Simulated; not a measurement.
# Pr2O2Te, PBE: a self-consistent calculation at fixed positions

Program: an electronic-structure code (development build), plane waves with its own PAW datasets. The cell is strained, with displaced atoms. It was generated, and needn't be a real material.

## Input

Lengths are in Å, energies in eV and positions fractional. Keys for the starting density, mixing and convergence are left out.

```yaml
crystal:
  lattice:
    - [0.016667, 4.258415, 0.086415]
    - [3.978751, 0.016667, 0.117222]
    - [1.811914, 2.000575, -6.01417]
  atoms:
    - { symbol: Pr, position: [0.319898, 0.340939, 0.304956] }
    - { symbol: Pr, position: [0.68647, 0.651126, 0.70635] }
    - { symbol: O, position: [0.240537, 0.801388, 0.517881] }
    - { symbol: O, position: [0.786888, 0.287281, 0.508874] }
    - { symbol: Te, position: [0.010159, 0.063611, 0.957373] }
kpoints:
  mp_grid: { grid: [5, 5, 3], shift: [0.5, 0.5, 0.5] }
magnetization:
  spin_polarized: false
scf:
  occupations: { method: fermi_dirac }
  lower_state_search: "off"
hamiltonian:
  pseudopotentials: { kind: paw }
  xc: pbe
basis:
  ecutwfc: 420
```

## Result

- Free energy: -21991.3375 eV per cell, -4398.2675 eV per atom (its zero depends on the PAW datasets)
- Energy extrapolated to zero smearing: -21990.8948 eV per cell
- Valence electrons: 54
- k-points at the start of the run: 38
- Spin: not polarised

Electrons near each atom are the smooth valence density's integral over a sphere (radii in Å: Pr 1.40, O 0.95, Te 1.40). The spheres may overlap, only waves up to 11 Å⁻¹ are summed, and the values aren't ionic charges.

| Atom | Electrons |
|---|---|
| Pr 1 | 10.47 |
| Pr 2 | 10.55 |
| O 3 | 5.66 |
| O 4 | 5.69 |
| Te 5 | 14.23 |

Long-wave Fourier components of the smooth valence density, as its integral over the cell times exp(-iG·r), in electrons:

| h k l | d, Å | Re | Im |
|---|---|---|---|
| 0 0 1 | 6.104 | -4.16 | 4.88 |
| 1 0 0 | 4.072 | 6.88 | -0.73 |
| 1 0 1 | 3.966 | -1.33 | 3.20 |
| 0 1 0 | 3.846 | 2.52 | -4.78 |
| 0 1 1 | 3.714 | 1.41 | -1.17 |
| 0 0 2 | 3.052 | 7.85 | 4.05 |
| 1 0 -1 | 3.005 | 18.6 | -2.86 |
| 0 1 -1 | 2.932 | 17.6 | -5.06 |
| 1 1 1 | 2.913 | 11.4 | 1.76 |
| 1 -1 0 | 2.895 | 10.6 | 0.85 |
| 1 0 2 | 2.881 | 17.9 | 3.08 |
| 0 1 2 | 2.762 | 18.7 | 0.37 |
| 1 1 0 | 2.707 | 10.4 | -6.82 |
| 1 -1 1 | 2.631 | 13.7 | 5.64 |

This state isn't known to be the ground state.
